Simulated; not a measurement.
# B2Co2Sm, a composed functional: a self-consistent calculation at fixed positions

Program: an electronic-structure code (development build), plane waves with its own PAW datasets. The cell is a slab in vacuum. It was generated, and needn't be a real material.

## Input

Lengths are in Å, energies in eV and positions fractional. Keys for the starting density, mixing and convergence are left out.

```yaml
crystal:
  lattice:
    - [3.534544, 0.0, 0.0]
    - [1.623501, -5.418908, 0.0]
    - [0.0, 0.0, 11.885972]
  atoms:
    - { symbol: B, position: [0.236775, 0.448886, 0.243882] }
    - { symbol: B, position: [0.620456, 0.767931, 0.038734] }
    - { symbol: Co, position: [0.643607, 0.692357, 0.212624] }
    - { symbol: Co, position: [0.212294, 0.555429, 0.094205] }
    - { symbol: Sm, position: [0.930128, 0.111994, 0.143764] }
kpoints:
  mp_grid: { grid: [5, 4, 1], shift: [0.0, 0.5, 0.0] }
magnetization:
  spin_polarized: false
scf:
  occupations: { method: fermi_dirac }
  lower_state_search: "off"
hamiltonian:
  pseudopotentials: { kind: paw }
  xc: { exchange: { b88: 0.87, pbe: 0.13 }, correlation: pbe }
basis:
  ecutwfc: 420
```

## Result

- Free energy: -18838.4813 eV per cell, -3767.6963 eV per atom (its zero depends on the PAW datasets)
- Energy extrapolated to zero smearing: -18838.0476 eV per cell
- Valence electrons: 56
- k-points at the start of the run: 10
- Spin: not polarised

Electrons near each atom are the smooth valence density's integral over a sphere (radii in Å: B 1.15, Co 1.39, Sm 1.40). The spheres may overlap, only waves up to 11 Å⁻¹ are summed, and the values aren't ionic charges.

| Atom | Electrons |
|---|---|
| B 1 | 2.67 |
| B 2 | 2.46 |
| Co 3 | 16.72 |
| Co 4 | 16.96 |
| Sm 5 | 13.69 |

Long-wave Fourier components of the smooth valence density, as its integral over the cell times exp(-iG·r), in electrons:

| h k l | d, Å | Re | Im |
|---|---|---|---|
| 0 0 1 | 11.886 | 29.9 | -40.9 |
| 0 0 2 | 5.943 | -11.4 | -35.7 |
| 0 1 0 | 5.419 | -12.2 | 13.0 |
| 0 1 1 | 4.931 | 3.12 | 12.7 |
| 0 1 -1 | 4.931 | -17.1 | -3.00 |
| 0 1 2 | 4.004 | 4.14 | 0.60 |
| 0 1 -2 | 4.004 | -4.94 | -12.6 |
| 0 0 3 | 3.962 | -21.0 | -7.09 |
| 1 0 0 | 3.386 | 2.53 | 1.04 |
| 1 1 0 | 3.333 | 1.94 | -0.19 |
| 1 0 1 | 3.256 | 9.46 | -5.06 |
| 1 0 -1 | 3.256 | 0.09 | -4.46 |
| 1 1 1 | 3.209 | -0.37 | 5.41 |
| 1 1 -1 | 3.209 | 8.31 | 6.12 |

This state isn't known to be the ground state.
